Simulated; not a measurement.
# K2Os2Hg2Se6, PBE: a self-consistent calculation at fixed positions

Program: an electronic-structure code (development build), plane waves with its own PAW datasets. The cell is a known structure type with other elements put in, then strained and with its atoms displaced. It was generated, and needn't be a real material.

## Input

Lengths are in Å, energies in eV and positions fractional. Keys for the starting density, mixing and convergence are left out.

```yaml
crystal:
  lattice:
    - [4.163588, -0.011139, -0.025044]
    - [2.102387, -7.760317, -0.000349]
    - [0.064985, 0.017086, -10.937621]
  atoms:
    - { symbol: K, position: [0.720637, 0.53668, 0.743603] }
    - { symbol: K, position: [0.228912, 0.5173, 0.24757] }
    - { symbol: Os, position: [0.988892, 0.015521, 0.989097] }
    - { symbol: Os, position: [0.96871, 0.028979, 0.518512] }
    - { symbol: Hg, position: [0.444114, 0.086619, 0.731078] }
    - { symbol: Hg, position: [0.561953, 0.917572, 0.274325] }
    - { symbol: Se, position: [0.378126, 0.250834, 0.973999] }
    - { symbol: Se, position: [0.620419, 0.740373, 0.464449] }
    - { symbol: Se, position: [0.60352, 0.715107, 0.045679] }
    - { symbol: Se, position: [0.343521, 0.257516, 0.554109] }
    - { symbol: Se, position: [0.133137, 0.859738, 0.7493] }
    - { symbol: Se, position: [0.897315, 0.129249, 0.238551] }
kpoints:
  mp_grid: { grid: [5, 3, 2], shift: [0.5, 0.5, 0.5] }
magnetization:
  spin_polarized: false
scf:
  occupations: { method: fermi_dirac }
  lower_state_search: "off"
hamiltonian:
  pseudopotentials: { kind: paw }
  xc: pbe
basis:
  ecutwfc: 420
```

## Result

- Free energy: -86283.0023 eV per cell, -7190.2502 eV per atom (its zero depends on the PAW datasets)
- Energy extrapolated to zero smearing: -86282.7985 eV per cell
- Valence electrons: 186
- k-points at the start of the run: 15
- Spin: not polarised

Electrons near each atom are the smooth valence density's integral over a sphere (radii in Å: K 1.40, Os 1.40, Hg 1.40, Se 1.40). The spheres may overlap, only waves up to 11 Å⁻¹ are summed, and the values aren't ionic charges.

| Atom | Electrons |
|---|---|
| K 1 | 7.81 |
| K 2 | 7.80 |
| Os 3 | 14.19 |
| Os 4 | 14.28 |
| Hg 5 | 18.69 |
| Hg 6 | 18.62 |
| Se 7 | 14.79 |
| Se 8 | 14.89 |
| Se 9 | 14.76 |
| Se 10 | 15.03 |
| Se 11 | 14.94 |
| Se 12 | 14.92 |

Long-wave Fourier components of the smooth valence density, as its integral over the cell times exp(-iG·r), in electrons:

| h k l | d, Å | Re | Im |
|---|---|---|---|
| 0 0 1 | 10.937 | -3.81 | 2.74 |
| 0 1 0 | 7.755 | 59.9 | -1.34 |
| 0 1 -1 | 6.335 | -14.7 | -3.81 |
| 0 1 1 | 6.316 | 5.31 | 1.52 |
| 0 0 2 | 5.468 | -0.22 | -8.99 |
| 0 1 -2 | 4.476 | -2.50 | -6.45 |
| 0 1 2 | 4.462 | -19.5 | -4.89 |
| 1 1 0 | 4.026 | -14.6 | -5.37 |
| 1 0 0 | 4.016 | -22.8 | -1.13 |
| 0 2 0 | 3.877 | -4.78 | -16.4 |
| 1 1 1 | 3.792 | 4.05 | 0.75 |
| 1 0 1 | 3.785 | 25.3 | -1.86 |
| 1 1 -1 | 3.765 | 12.9 | -0.62 |
| 1 0 -1 | 3.755 | -22.1 | -0.58 |

This state isn't known to be the ground state.
